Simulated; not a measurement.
# PdH3Eu, r2SCAN: a self-consistent calculation at fixed positions

Program: an electronic-structure code (development build), plane waves with its own PAW datasets. The cell is strained, with displaced atoms. It was generated, and needn't be a real material.

## Input

Lengths are in Å, energies in eV and positions fractional. Keys for the starting density, mixing and convergence are left out.

```yaml
crystal:
  lattice:
    - [3.810376, 0.029876, -0.02799]
    - [0.029876, 4.175702, -0.036401]
    - [-0.02799, -0.036401, 3.745033]
  atoms:
    - { symbol: Pd, position: [0.010622, 0.979702, 0.000116] }
    - { symbol: H, position: [0.499508, 0.987877, 0.995436] }
    - { symbol: H, position: [0.004218, 0.487407, 0.98966] }
    - { symbol: H, position: [0.989521, 0.995144, 0.505925] }
    - { symbol: Eu, position: [0.491312, 0.502223, 0.499895] }
kpoints:
  mp_grid: { grid: [5, 4, 5], shift: [0.0, 0.5, 0.0] }
magnetization:
  spin_polarized: false
scf:
  occupations: { method: fermi_dirac }
  lower_state_search: standard
hamiltonian:
  pseudopotentials: { kind: paw }
  xc: r2scan
basis:
  ecutwfc: 500
```

## Result

- Free energy: -15808.9134 eV per cell, -3161.7827 eV per atom (its zero depends on the PAW datasets)
- Energy extrapolated to zero smearing: -15808.8256 eV per cell
- Valence electrons: 38
- k-points at the start of the run: 50
- Spin: not polarised

Electrons near each atom are the smooth valence density's integral over a sphere (radii in Å: Pd 1.40, H 0.66, Eu 1.40). The spheres may overlap, only waves up to 11 Å⁻¹ are summed, and the values aren't ionic charges.

| Atom | Electrons |
|---|---|
| Pd 1 | 17.43 |
| H 2 | 0.63 |
| H 3 | 0.61 |
| H 4 | 0.64 |
| Eu 5 | 14.67 |

Long-wave Fourier components of the smooth valence density, as its integral over the cell times exp(-iG·r), in electrons:

| h k l | d, Å | Re | Im |
|---|---|---|---|
| 0 1 0 | 4.175 | 2.83 | 2.03 |
| 1 0 0 | 3.810 | 2.94 | -1.53 |
| 0 0 1 | 3.744 | 2.95 | 0.09 |
| 1 1 0 | 2.835 | 19.6 | 1.02 |
| 0 1 -1 | 2.813 | 19.4 | 1.27 |
| 1 -1 0 | 2.794 | 19.1 | -1.37 |
| 0 1 1 | 2.763 | 19.1 | 1.24 |
| 1 0 -1 | 2.690 | 18.7 | -0.35 |
| 1 0 1 | 2.651 | 18.4 | -0.25 |
| 1 1 -1 | 2.286 | 0.00 | 0.16 |
| 1 -1 1 | 2.241 | -0.13 | -2.12 |
| 1 -1 -1 | 2.237 | -0.12 | -2.03 |
| 1 1 1 | 2.235 | 0.02 | 0.08 |
| 0 2 0 | 2.087 | 15.3 | 1.97 |

This state isn't known to be the ground state.
